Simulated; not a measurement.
# FeAlF5Cr4Sb2Pt2, PBE: a self-consistent calculation at fixed positions

Program: an electronic-structure code (development build), plane waves with its own PAW datasets. The cell is a stack of two films. It was generated, and needn't be a real material.

## Input

Lengths are in Å, energies in eV and positions fractional. Keys for the starting density, mixing and convergence are left out.

```yaml
crystal:
  lattice:
    - [5.737971, 0.013539, -0.006992]
    - [-1.061429, 3.305864, 0.004452]
    - [-0.013583, 0.010618, 11.162778]
  atoms:
    - { symbol: Fe, position: [0.722573, 0.618135, 0.220843] }
    - { symbol: Al, position: [0.13413, 0.347725, 0.039685] }
    - { symbol: F, position: [0.419682, 0.47811, 0.126951] }
    - { symbol: F, position: [0.025143, 0.778343, 0.309379] }
    - { symbol: F, position: [0.126234, 0.820549, 0.044884] }
    - { symbol: F, position: [0.893716, 0.212194, 0.142712] }
    - { symbol: F, position: [0.549819, 0.04991, 0.291548] }
    - { symbol: Cr, position: [0.619622, 0.763763, 0.396692] }
    - { symbol: Cr, position: [0.541068, 0.241997, 0.711195] }
    - { symbol: Cr, position: [0.12622, 0.523051, 0.558221] }
    - { symbol: Cr, position: [0.042158, 0.001084, 0.868586] }
    - { symbol: Sb, position: [0.374284, 0.142845, 0.476638] }
    - { symbol: Sb, position: [0.292551, 0.606146, 0.792337] }
    - { symbol: Pt, position: [0.822859, 0.870504, 0.636182] }
    - { symbol: Pt, position: [0.762046, 0.341032, 0.939779] }
kpoints:
  mp_grid: { grid: [4, 5, 2], shift: [0.0, 0.0, 0.5] }
magnetization:
  spin_polarized: false
scf:
  occupations: { method: fermi_dirac }
  lower_state_search: "off"
hamiltonian:
  pseudopotentials: { kind: paw }
  xc: pbe
basis:
  ecutwfc: 420
```

## Result

- Free energy: -60573.9010 eV per cell, -4038.2601 eV per atom (its zero depends on the PAW datasets)
- Energy extrapolated to zero smearing: -60573.5355 eV per cell
- Valence electrons: 176
- k-points at the start of the run: 20
- Spin: not polarised

Electrons near each atom are the smooth valence density's integral over a sphere (radii in Å: Fe 1.40, Al 1.40, F 0.96, Cr 1.40, Sb 1.40, Pt 1.40). The spheres may overlap, only waves up to 11 Å⁻¹ are summed, and the values aren't ionic charges.

| Atom | Electrons |
|---|---|
| Fe 1 | 16.00 |
| Al 2 | 4.83 |
| F 3 | 6.76 |
| F 4 | 6.67 |
| F 5 | 6.89 |
| F 6 | 6.79 |
| F 7 | 6.88 |
| Cr 8 | 14.67 |
| Cr 9 | 13.74 |
| Cr 10 | 13.58 |
| Cr 11 | 14.06 |
| Sb 12 | 13.68 |
| Sb 13 | 13.69 |
| Pt 14 | 17.06 |
| Pt 15 | 17.06 |

Long-wave Fourier components of the smooth valence density, as its integral over the cell times exp(-iG·r), in electrons:

| h k l | d, Å | Re | Im |
|---|---|---|---|
| 0 0 1 | 11.163 | -6.38 | 9.78 |
| 0 0 2 | 5.581 | -7.51 | 0.91 |
| 1 0 0 | 5.467 | -1.49 | 17.5 |
| 1 0 -1 | 4.913 | 1.96 | -3.66 |
| 1 0 1 | 4.907 | 32.5 | 16.1 |
| 1 0 -2 | 3.909 | 8.70 | -8.33 |
| 1 0 2 | 3.902 | 17.2 | -19.9 |
| 0 0 3 | 3.721 | -5.06 | 11.3 |
| 1 -1 0 | 3.310 | 8.31 | -11.3 |
| 0 1 0 | 3.308 | -3.17 | 8.56 |
| 1 -1 -1 | 3.176 | -0.43 | 0.83 |
| 0 1 1 | 3.174 | 5.36 | -7.92 |
| 1 -1 1 | 3.171 | -10.4 | -12.8 |
| 0 1 -1 | 3.170 | -21.5 | -16.6 |

This state isn't known to be the ground state.
